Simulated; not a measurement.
# Pd4B4, PBE0: a self-consistent calculation at fixed positions

Program: an electronic-structure code (development build), plane waves with its own PAW datasets. The cell is a known structure type with other elements put in, then strained and with its atoms displaced. It was generated, and needn't be a real material.

## Input

Lengths are in Å, energies in eV and positions fractional. Keys for the starting density, mixing and convergence are left out.

```yaml
crystal:
  lattice:
    - [5.304148, 0.01757, -0.003471]
    - [0.01604, 4.763409, 0.013238]
    - [-0.001913, 0.007994, 2.887575]
  atoms:
    - { symbol: Pd, position: [0.160634, 0.987628, 0.240114] }
    - { symbol: Pd, position: [0.813727, 0.984832, 0.748249] }
    - { symbol: Pd, position: [0.680942, 0.492044, 0.752455] }
    - { symbol: Pd, position: [0.320787, 0.507239, 0.271609] }
    - { symbol: B, position: [0.574068, 0.185989, 0.254136] }
    - { symbol: B, position: [0.441217, 0.82336, 0.753845] }
    - { symbol: B, position: [0.063736, 0.328907, 0.746072] }
    - { symbol: B, position: [0.934063, 0.672537, 0.265576] }
kpoints:
  mp_grid: { grid: [2, 2, 4], shift: [0, 0, 0] }
magnetization:
  spin_polarized: false
scf:
  occupations: { method: gaussian, width: 0.2146 }
hamiltonian:
  pseudopotentials: { kind: paw }
  xc: pbe0
basis:
  ecutwfc: 420
```

## Result

The hybrid ran on the mesh above. Its free energy and density were then corrected to a 4×4×6 mesh, by adding the change that a PBE run showed between the two meshes.

- Free energy: -28516.8883 eV per cell, -3564.6110 eV per atom (its zero depends on the PAW datasets)
- Valence electrons: 84
- k-points at the start of the run: 12
- Spin: not polarised

Electrons near each atom are the smooth valence density's integral over a sphere (radii in Å: Pd 1.40, B 1.15). The spheres may overlap, only waves up to 11 Å⁻¹ are summed, and the values aren't ionic charges.

| Atom | Electrons |
|---|---|
| Pd 1 | 18.50 |
| Pd 2 | 18.61 |
| Pd 3 | 18.59 |
| Pd 4 | 18.49 |
| B 5 | 3.17 |
| B 6 | 3.16 |
| B 7 | 3.08 |
| B 8 | 3.34 |

Long-wave Fourier components of the smooth valence density, as its integral over the cell times exp(-iG·r), in electrons:

| h k l | d, Å | Re | Im |
|---|---|---|---|
| 1 0 0 | 5.304 | 1.13 | 1.44 |
| 0 1 0 | 4.763 | -0.29 | 2.48 |
| 1 1 0 | 3.556 | 21.3 | 1.96 |
| 1 -1 0 | 3.532 | 19.4 | -0.12 |
| 0 0 1 | 2.888 | -0.95 | 0.11 |
| 2 0 0 | 2.652 | -22.2 | -1.90 |
| 1 0 -1 | 2.538 | 34.7 | 2.10 |
| 1 0 1 | 2.535 | -33.3 | -0.74 |
| 0 1 1 | 2.475 | 2.44 | -0.08 |
| 0 1 -1 | 2.463 | 1.00 | 0.00 |
| 0 2 0 | 2.382 | 34.8 | 3.39 |
| 2 1 0 | 2.324 | -1.27 | -2.61 |
| 2 -1 0 | 2.311 | 3.81 | -1.05 |
| 1 1 1 | 2.245 | 2.21 | -4.46 |

This state isn't known to be the ground state.
